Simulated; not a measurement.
# LaBi2O4I, PBE: a self-consistent calculation at fixed positions

Program: an electronic-structure code (development build), plane waves with its own PAW datasets. The cell is a slab in vacuum. It was generated, and needn't be a real material.

## Input

Lengths are in Å, energies in eV and positions fractional. Keys for the starting density, mixing and convergence are left out.

```yaml
crystal:
  lattice:
    - [4.047006, 0.0, 0.0]
    - [-0.301602, 9.86568, 0.0]
    - [0.0, 0.0, 19.57371532]
  atoms:
    - { symbol: La, position: [0.955786, 0.015032, 0.44609588] }
    - { symbol: Bi, position: [0.548816, 0.743615, 0.5416211] }
    - { symbol: Bi, position: [0.499913, 0.287544, 0.5507478] }
    - { symbol: O, position: [0.923027, 0.855943, 0.55887759] }
    - { symbol: O, position: [0.46781, 0.827453, 0.43425583] }
    - { symbol: O, position: [0.964813, 0.167743, 0.56574417] }
    - { symbol: O, position: [0.451173, 0.157688, 0.44275007] }
    - { symbol: I, position: [0.903887, 0.497306, 0.45051797] }
kpoints:
  mp_grid: { grid: [5, 2, 1], shift: [0.5, 0.5, 0.0] }
magnetization:
  spin_polarized: false
scf:
  occupations: { method: fermi_dirac }
  lower_state_search: "off"
hamiltonian:
  pseudopotentials: { kind: paw }
  xc: pbe
efield:
  axis: 3
  dipole_correction: true
  amplitude: -0.174
basis:
  ecutwfc: 420
```

## Result

- Free energy: -40826.3282 eV per cell, -5103.2910 eV per atom (its zero depends on the PAW datasets)
- Energy extrapolated to zero smearing: -40826.3281 eV per cell
- Valence electrons: 82
- k-points at the start of the run: 5
- Spin: not polarised

Electrons near each atom are the smooth valence density's integral over a sphere (radii in Å: La 1.40, Bi 1.40, O 0.95, I 1.40). The spheres may overlap, only waves up to 11 Å⁻¹ are summed, and the values aren't ionic charges.

| Atom | Electrons |
|---|---|
| La 1 | 8.07 |
| Bi 2 | 12.96 |
| Bi 3 | 12.52 |
| O 4 | 5.67 |
| O 5 | 5.48 |
| O 6 | 5.49 |
| O 7 | 5.53 |
| I 8 | 15.03 |

Long-wave Fourier components of the smooth valence density, as the integral over the cell of the density times exp(-iG·r), in electrons:

| h k l | d, Å | Re | Im |
|---|---|---|---|
| 0 0 1 | 19.574 | -76.3 | -0.20 |
| 0 1 0 | 9.866 | 2.38 | -0.96 |
| 0 0 2 | 9.787 | 60.7 | 0.24 |
| 0 1 1 | 8.810 | -0.79 | 1.78 |
| 0 1 -1 | 8.810 | -2.85 | -0.39 |
| 0 1 2 | 6.948 | -1.30 | -2.08 |
| 0 1 -2 | 6.948 | 1.92 | 2.11 |
| 0 0 3 | 6.525 | -38.7 | -0.02 |
| 0 1 3 | 5.442 | 3.14 | 2.00 |
| 0 1 -3 | 5.442 | 0.22 | -3.92 |
| 0 2 0 | 4.933 | -10.2 | 3.46 |
| 0 0 4 | 4.893 | 15.2 | -0.45 |
| 0 2 1 | 4.783 | 7.94 | -15.0 |
| 0 2 -1 | 4.783 | 11.1 | 8.52 |

This state isn't known to be the ground state.
